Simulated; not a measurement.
# Al, a composed functional: a self-consistent calculation at fixed positions

Program: an electronic-structure code (development build), plane waves with its own PAW datasets. The system is an isolated atom, molecule or cluster in a periodic box.

## Input

Lengths are in Å, energies in eV and positions fractional. Keys for the starting density, mixing and convergence are left out.

```yaml
crystal:
  lattice:
    - [9.660514, 0.0, 0.0]
    - [0.0, 10.585356, 0.0]
    - [0.0, 0.0, 9.519372]
  atoms:
    - { symbol: Al, position: [0.509688, 0.671268, 0.487795] }
kpoints:
  mp_grid: { grid: [1, 1, 1], shift: [0.0, 0.0, 0.0] }
magnetization:
  spin_polarized: false
scf:
  occupations: { method: cold, width: 0.013 }
  lower_state_search: "off"
hamiltonian:
  pseudopotentials: { kind: paw }
  xc:
    exchange: { pbe: { weight: 1.0, kappa: 1.089, mu: 0.1123 } }
    correlation: pbe
basis:
  ecutwfc: 420
```

## Result

- Free energy: -516.8687 eV per cell, -516.8687 eV per atom (its zero depends on the PAW datasets)
- Energy extrapolated to zero smearing: -516.8654 eV per cell
- Valence electrons: 3
- k-points at the start of the run: 1
- Spin: not polarised

Electrons near each atom are the smooth valence density's integral over a sphere (radii in Å: Al 1.40). The spheres may overlap, only waves up to 11 Å⁻¹ are summed, and the values aren't ionic charges.

| Atom | Electrons |
|---|---|
| Al 1 | 1.52 |

Long-wave Fourier components of the smooth valence density, as its integral over the cell times exp(-iG·r), in electrons:

| h k l | d, Å | Re | Im |
|---|---|---|---|
| 0 1 0 | 10.585 | -1.21 | 2.24 |
| 1 0 0 | 9.661 | -2.49 | 0.15 |
| 0 0 1 | 9.519 | -2.48 | -0.19 |
| 1 1 0 | 7.136 | 0.89 | -1.93 |
| 1 -1 0 | 7.136 | 1.12 | 1.81 |
| 0 1 1 | 7.078 | 1.15 | -1.78 |
| 0 1 -1 | 7.078 | 0.86 | -1.94 |
| 1 0 1 | 6.781 | 2.07 | 0.03 |
| 1 0 -1 | 6.781 | 2.05 | -0.28 |
| 1 1 1 | 5.710 | -0.87 | 1.55 |
| 1 1 -1 | 5.710 | -0.62 | 1.66 |
| 1 -1 1 | 5.710 | -0.82 | -1.58 |
| 1 -1 -1 | 5.710 | -1.05 | -1.43 |
| 0 2 0 | 5.293 | -0.88 | -1.33 |

This state isn't known to be the ground state.
